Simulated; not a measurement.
# Cd2Cr4O8, PBE: a self-consistent calculation at fixed positions

Program: an electronic-structure code (development build), plane waves with its own PAW datasets. The cell is disordered. It was generated, and needn't be a real material.

## Input

Lengths are in Å, energies in eV and positions fractional. Keys for the starting density, mixing and convergence are left out.

```yaml
crystal:
  lattice:
    - [5.629537, 0.362121, 0.036029]
    - [0.07349, 5.158169, -0.84184]
    - [0.243942, 0.002916, 5.815348]
  atoms:
    - { symbol: Cd, position: [0.20294, 0.92313, 0.523015] }
    - { symbol: Cd, position: [0.092939, 0.673494, 0.07683] }
    - { symbol: Cr, position: [0.705725, 0.040912, 0.620911] }
    - { symbol: Cr, position: [0.723909, 0.34214, 0.054204] }
    - { symbol: Cr, position: [0.258043, 0.170947, 0.133841] }
    - { symbol: Cr, position: [0.958065, 0.443011, 0.496129] }
    - { symbol: O, position: [0.990935, 0.010993, 0.879865] }
    - { symbol: O, position: [0.469363, 0.573752, 0.353404] }
    - { symbol: O, position: [0.117782, 0.292465, 0.804554] }
    - { symbol: O, position: [0.614195, 0.01733, 0.242555] }
    - { symbol: O, position: [0.287153, 0.573129, 0.711331] }
    - { symbol: O, position: [0.450049, 0.778197, 0.911569] }
    - { symbol: O, position: [0.39972, 0.292733, 0.507734] }
    - { symbol: O, position: [0.741546, 0.717913, 0.30635] }
kpoints:
  mp_grid: { grid: [3, 4, 3], shift: [0.5, 0.5, 0.0] }
magnetization:
  spin_polarized: false
scf:
  occupations: { method: fermi_dirac }
  lower_state_search: "off"
hamiltonian:
  pseudopotentials: { kind: paw }
  xc: pbe
basis:
  ecutwfc: 420
```

## Result

- Free energy: -34530.2163 eV per cell, -2466.4440 eV per atom (its zero depends on the PAW datasets)
- Energy extrapolated to zero smearing: -34529.9103 eV per cell
- Valence electrons: 144
- k-points at the start of the run: 18
- Spin: not polarised

Electrons near each atom are the smooth valence density's integral over a sphere (radii in Å: Cd 1.40, Cr 1.40, O 0.95). The spheres may overlap, only waves up to 11 Å⁻¹ are summed, and the values aren't ionic charges.

| Atom | Electrons |
|---|---|
| Cd 1 | 18.88 |
| Cd 2 | 18.87 |
| Cr 3 | 12.95 |
| Cr 4 | 12.93 |
| Cr 5 | 13.05 |
| Cr 6 | 12.97 |
| O 7 | 5.53 |
| O 8 | 5.40 |
| O 9 | 5.49 |
| O 10 | 5.43 |
| O 11 | 5.43 |
| O 12 | 5.39 |
| O 13 | 5.42 |
| O 14 | 5.48 |

Long-wave Fourier components of the smooth valence density, as the integral over the cell of the density times exp(-iG·r), in electrons:

| h k l | d, Å | Re | Im |
|---|---|---|---|
| 0 0 1 | 5.735 | -4.48 | -8.42 |
| 1 0 0 | 5.614 | 14.3 | -17.3 |
| 0 1 0 | 5.141 | 4.98 | -0.51 |
| 0 1 -1 | 4.185 | -13.5 | -9.31 |
| 1 0 1 | 4.141 | 6.90 | 4.66 |
| 1 1 0 | 3.963 | 3.35 | 1.79 |
| 1 0 -1 | 3.894 | 2.24 | -3.55 |
| 1 -1 0 | 3.640 | -18.5 | -8.61 |
| 0 1 1 | 3.549 | -6.50 | 7.96 |
| 1 1 -1 | 3.395 | 5.24 | -4.73 |
| 1 -1 1 | 3.316 | -20.7 | -5.07 |
| 1 1 1 | 3.141 | 3.08 | 16.5 |
| 1 -1 -1 | 2.877 | 16.5 | -1.32 |
| 0 0 2 | 2.867 | 26.1 | -22.9 |

This state isn't known to be the ground state. Spin polarisation was switched off, and a magnetic state may lie much lower.
